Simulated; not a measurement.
# NaNi2Sb2, PBEsol: a self-consistent calculation at fixed positions

Program: an electronic-structure code (development build), plane waves with its own PAW datasets. The cell is a known structure type with other elements put in, at an estimated volume. It was generated, and needn't be a real material.

## Input

Lengths are in Å, energies in eV and positions fractional. Keys for the starting density, mixing and convergence are left out.

```yaml
crystal:
  lattice:
    - [3.853272, 0.0, 0.0]
    - [-1.926636, 3.337033, 0.0]
    - [-1.926636, 1.112341, 8.843153]
  atoms:
    - { symbol: Na, position: [0.0, 0.0, 0.0] }
    - { symbol: Ni, position: [0.2103, 0.7897, 0.6309] }
    - { symbol: Ni, position: [0.7897, 0.2103, 0.3691] }
    - { symbol: Sb, position: [0.4074, 0.5926, 0.2222] }
    - { symbol: Sb, position: [0.5926, 0.4074, 0.7778] }
kpoints:
  mp_grid: { grid: [5, 5, 2], shift: [0.5, 0.5, 0.0] }
magnetization:
  spin_polarized: false
scf:
  occupations: { method: fermi_dirac, width: 0.0302 }
  lower_state_search: "off"
hamiltonian:
  pseudopotentials: { kind: paw }
  xc: pbesol
basis:
  ecutwfc: 420
```

## Result

- Free energy: -25900.3452 eV per cell, -5180.0690 eV per atom (its zero depends on the PAW datasets)
- Energy extrapolated to zero smearing: -25900.3399 eV per cell
- Valence electrons: 75
- k-points at the start of the run: 18
- Spin: not polarised

Electrons near each atom are the smooth valence density's integral over a sphere (radii in Å: Na 1.40, Ni 1.38, Sb 1.40). The spheres may overlap, only waves up to 11 Å⁻¹ are summed, and the values aren't ionic charges.

| Atom | Electrons |
|---|---|
| Na 1 | 8.42 |
| Ni 2 | 17.35 |
| Ni 3 | 17.35 |
| Sb 4 | 13.15 |
| Sb 5 | 13.15 |

Long-wave Fourier components of the smooth valence density, as its integral over the cell times exp(-iG·r), in electrons:

| h k l | d, Å | Re | Im |
|---|---|---|---|
| 0 0 1 | 8.843 | -10.2 | 0.00 |
| 0 0 2 | 4.422 | -16.3 | 0.00 |
| 1 0 0 | 3.311 | -2.17 | 0.00 |
| 1 -1 -1 | 3.311 | -2.18 | 0.00 |
| 0 1 0 | 3.311 | -2.17 | 0.00 |
| 0 1 1 | 3.236 | -10.5 | 0.00 |
| 1 0 -1 | 3.236 | -10.5 | 0.00 |
| 1 -1 0 | 3.236 | -10.5 | 0.00 |
| 0 1 -1 | 2.981 | 9.27 | 0.00 |
| 1 0 1 | 2.981 | 9.27 | 0.00 |
| 1 -1 -2 | 2.981 | 9.26 | 0.00 |
| 0 0 3 | 2.948 | 19.1 | 0.00 |
| 0 1 2 | 2.825 | 47.7 | 0.00 |
| 1 0 -2 | 2.825 | 47.7 | 0.00 |

This state isn't known to be the ground state.
